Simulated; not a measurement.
# Sr4Sn2S8, PBEsol: a self-consistent calculation at fixed positions

Program: an electronic-structure code (development build), plane waves with its own PAW datasets. The cell is a slab in vacuum. It was generated, and needn't be a real material.

## Input

Lengths are in Å, energies in eV and positions fractional. Keys for the starting density, mixing and convergence are left out.

```yaml
crystal:
  lattice:
    - [10.198561, 0.0, 0.0]
    - [-0.091395, -10.531229, 0.0]
    - [0.0, 0.0, 19.47935975]
  atoms:
    - { symbol: Sr, position: [0.995989, 0.787857, 0.56364069] }
    - { symbol: Sr, position: [0.497956, 0.792383, 0.56243957] }
    - { symbol: Sr, position: [0.744851, 0.476488, 0.54976088] }
    - { symbol: Sr, position: [0.246175, 0.098995, 0.54796451] }
    - { symbol: Sn, position: [0.746928, 0.064128, 0.55033294] }
    - { symbol: Sn, position: [0.243179, 0.516331, 0.55435324] }
    - { symbol: S, position: [0.943298, 0.561756, 0.43635931] }
    - { symbol: S, position: [0.057637, 0.016224, 0.43714746] }
    - { symbol: S, position: [0.555478, 0.56516, 0.43854877] }
    - { symbol: S, position: [0.443671, 0.012953, 0.4374146] }
    - { symbol: S, position: [0.747912, 0.229638, 0.46603992] }
    - { symbol: S, position: [0.249381, 0.35066, 0.46669682] }
    - { symbol: S, position: [0.746584, 0.858901, 0.49328713] }
    - { symbol: S, position: [0.24784, 0.717429, 0.4952479] }
kpoints:
  mp_grid: { grid: [2, 2, 1], shift: [0.0, 0.5, 0.0] }
magnetization:
  spin_polarized: false
scf:
  occupations: { method: cold, width: 0.0138 }
  lower_state_search: "off"
hamiltonian:
  pseudopotentials: { kind: paw }
  xc: pbesol
efield:
  axis: 3
  dipole_correction: true
basis:
  ecutwfc: 420
```

## Result

- Free energy: -32945.5035 eV per cell, -2353.2502 eV per atom (its zero depends on the PAW datasets)
- Energy extrapolated to zero smearing: -32945.5037 eV per cell
- Valence electrons: 116
- k-points at the start of the run: 2
- Spin: not polarised

Electrons near each atom are the smooth valence density's integral over a sphere (radii in Å: Sr 1.40, Sn 1.40, S 1.32). The spheres may overlap, only waves up to 11 Å⁻¹ are summed, and the values aren't ionic charges.

| Atom | Electrons |
|---|---|
| Sr 1 | 7.97 |
| Sr 2 | 7.98 |
| Sr 3 | 7.97 |
| Sr 4 | 7.98 |
| Sn 5 | 12.23 |
| Sn 6 | 12.22 |
| S 7 | 4.85 |
| S 8 | 4.87 |
| S 9 | 4.87 |
| S 10 | 4.87 |
| S 11 | 5.10 |
| S 12 | 5.06 |
| S 13 | 5.20 |
| S 14 | 5.21 |

Long-wave Fourier components of the smooth valence density, as its integral over the cell times exp(-iG·r), in electrons:

| h k l | d, Å | Re | Im |
|---|---|---|---|
| 0 0 1 | 19.479 | -108 | 9.60 |
| 0 1 0 | 10.531 | 2.56 | 10.1 |
| 1 0 0 | 10.198 | 0.11 | 0.04 |
| 0 0 2 | 9.740 | 85.6 | -17.2 |
| 0 1 1 | 9.264 | -6.34 | -8.50 |
| 0 1 -1 | 9.264 | 1.50 | -9.68 |
| 1 0 1 | 9.035 | 0.20 | 0.00 |
| 1 0 -1 | 9.035 | -0.27 | -0.22 |
| 1 -1 0 | 7.358 | -3.58 | 10.5 |
| 1 1 0 | 7.295 | 2.11 | 10.4 |
| 0 1 2 | 7.151 | 8.89 | 5.21 |
| 0 1 -2 | 7.151 | -4.80 | 7.40 |
| 1 0 2 | 7.043 | -0.54 | 0.10 |
| 1 0 -2 | 7.043 | 0.24 | 0.47 |

This state isn't known to be the ground state.
